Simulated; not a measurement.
# SbNaF6, r2SCAN: a self-consistent calculation at fixed positions

Program: an electronic-structure code (development build), plane waves with its own PAW datasets. The cell is strained, with displaced atoms. It was generated, and needn't be a real material.

## Input

Lengths are in Å, energies in eV and positions fractional. Keys for the starting density, mixing and convergence are left out.

```yaml
crystal:
  lattice:
    - [-0.144162, 4.04461, 4.162417]
    - [4.014089, -0.123554, 4.141808]
    - [4.089754, 4.099667, -0.19922]
  atoms:
    - { symbol: Sb, position: [0.041396, 0.972833, 0.020529] }
    - { symbol: Na, position: [0.54772, 0.491658, 0.465474] }
    - { symbol: F, position: [0.794572, 0.195483, 0.246326] }
    - { symbol: F, position: [0.220864, 0.735187, 0.224217] }
    - { symbol: F, position: [0.245206, 0.782572, 0.75996] }
    - { symbol: F, position: [0.77676, 0.230497, 0.803347] }
    - { symbol: F, position: [0.273555, 0.225463, 0.740128] }
    - { symbol: F, position: [0.798049, 0.726359, 0.234458] }
kpoints:
  mp_grid: { grid: [4, 4, 4], shift: [0.5, 0.0, 0.5] }
magnetization:
  spin_polarized: false
scf:
  occupations: { method: fermi_dirac }
  lower_state_search: "off"
hamiltonian:
  pseudopotentials: { kind: paw }
  xc: r2scan
basis:
  ecutwfc: 500
```

## Result

- Free energy: -12848.0997 eV per cell, -1606.0125 eV per atom (its zero depends on the PAW datasets)
- Energy extrapolated to zero smearing: -12848.0997 eV per cell
- Valence electrons: 66
- k-points at the start of the run: 32
- Spin: not polarised

Electrons near each atom are the smooth valence density's integral over a sphere (radii in Å: Sb 1.40, Na 1.40, F 0.96). The spheres may overlap, only waves up to 11 Å⁻¹ are summed, and the values aren't ionic charges.

| Atom | Electrons |
|---|---|
| Sb 1 | 14.71 |
| Na 2 | 8.45 |
| F 3 | 6.79 |
| F 4 | 6.99 |
| F 5 | 6.78 |
| F 6 | 6.72 |
| F 7 | 6.69 |
| F 8 | 6.73 |

Long-wave Fourier components of the smooth valence density, as its integral over the cell times exp(-iG·r), in electrons:

| h k l | d, Å | Re | Im |
|---|---|---|---|
| 0 0 1 | 4.936 | 7.73 | -3.25 |
| 1 0 0 | 4.854 | 8.82 | -0.95 |
| 0 1 0 | 4.822 | 7.16 | 1.70 |
| 1 1 1 | 4.635 | 11.2 | -2.01 |
| 1 1 0 | 4.244 | 29.9 | -1.10 |
| 1 0 1 | 4.131 | 30.4 | -7.23 |
| 0 1 1 | 4.119 | 30.0 | 4.95 |
| 1 0 -1 | 3.038 | 4.02 | 1.04 |
| 0 1 -1 | 3.026 | 4.02 | -0.46 |
| 1 -1 0 | 2.944 | 3.67 | -6.85 |
| 2 1 1 | 2.898 | 4.84 | -6.19 |
| 1 1 2 | 2.890 | 6.10 | 0.80 |
| 1 2 1 | 2.881 | 4.41 | -0.53 |
| 1 1 -1 | 2.612 | 1.32 | 3.55 |

This state isn't known to be the ground state.
